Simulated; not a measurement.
# CrKP2S7Se, a composed functional: a self-consistent calculation at fixed positions

Program: an electronic-structure code (development build), plane waves with its own PAW datasets. The cell is a crystal's, with a point defect. It was generated, and needn't be a real material.

## Input

Lengths are in Å, energies in eV and positions fractional. Keys for the starting density, mixing and convergence are left out.

```yaml
crystal:
  lattice:
    - [4.618938, 5.099154, -0.041287]
    - [4.422244, -4.924422, -0.048207]
    - [0.995211, 0.013457, -6.571464]
  atoms:
    - { symbol: Cr, position: [0.502103, 0.494385, 0.991234] }
    - { symbol: K, position: [0.099582, 0.895052, 0.506482] }
    - { symbol: P, position: [0.051936, 0.354007, 0.926745] }
    - { symbol: P, position: [0.652409, 0.939345, 0.080876] }
    - { symbol: S, position: [0.810391, 0.470307, 0.773437] }
    - { symbol: S, position: [0.529514, 0.182644, 0.22259] }
    - { symbol: S, position: [0.525181, 0.856264, 0.826843] }
    - { symbol: S, position: [0.149943, 0.489397, 0.174544] }
    - { symbol: S, position: [0.314199, 0.366746, 0.718916] }
    - { symbol: S, position: [0.631806, 0.674604, 0.289309] }
    - { symbol: S, position: [0.969402, 0.011557, 0.005] }
    - { symbol: Se, position: [0.691225, 0.16007, 0.723063] }
kpoints:
  mp_grid: { grid: [3, 3, 3], shift: [0.0, 0.5, 0.5] }
magnetization:
  spin_polarized: false
scf:
  occupations: { method: fermi_dirac }
  lower_state_search: "off"
hamiltonian:
  pseudopotentials: { kind: paw }
  xc: { exchange: r2scan, correlation: pbe }
total_charge: 2
basis:
  ecutwfc: 500
```

## Result

- Free energy: -18272.6727 eV per cell, -1522.7227 eV per atom (its zero depends on the PAW datasets)
- Energy extrapolated to zero smearing: -18272.5171 eV per cell
- Valence electrons: 89
- k-points at the start of the run: 14
- Spin: not polarised

Electrons near each atom are the smooth valence density's integral over a sphere (radii in Å: Cr 1.40, K 1.40, P 1.39, S 1.32, Se 1.40). The spheres may overlap, only waves up to 11 Å⁻¹ are summed, and the values aren't ionic charges.

| Atom | Electrons |
|---|---|
| Cr 1 | 12.93 |
| K 2 | 7.76 |
| P 3 | 4.87 |
| P 4 | 5.17 |
| S 5 | 5.40 |
| S 6 | 5.22 |
| S 7 | 5.49 |
| S 8 | 5.23 |
| S 9 | 5.23 |
| S 10 | 5.24 |
| S 11 | 5.27 |
| Se 12 | 15.13 |

Long-wave Fourier components of the smooth valence density, as its integral over the cell times exp(-iG·r), in electrons:

| h k l | d, Å | Re | Im |
|---|---|---|---|
| 1 0 0 | 6.794 | -15.8 | 13.5 |
| 0 0 1 | 6.561 | 18.3 | 14.8 |
| 0 1 0 | 6.538 | -2.93 | -11.2 |
| 1 0 1 | 5.031 | -21.8 | 1.49 |
| 1 -1 0 | 5.009 | 1.83 | 5.64 |
| 0 1 1 | 4.932 | 0.23 | -0.21 |
| 1 1 0 | 4.460 | 14.2 | 11.7 |
| 1 0 -1 | 4.460 | -0.96 | 5.65 |
| 0 1 -1 | 4.380 | -25.4 | -7.27 |
| 1 1 1 | 3.997 | -2.36 | 7.01 |
| 1 -1 -1 | 3.985 | 11.6 | 23.0 |
| 1 -1 1 | 3.978 | 7.22 | 0.42 |
| 1 1 -1 | 3.442 | 5.59 | -8.15 |
| 2 0 0 | 3.397 | 6.94 | -19.1 |

This state isn't known to be the ground state.
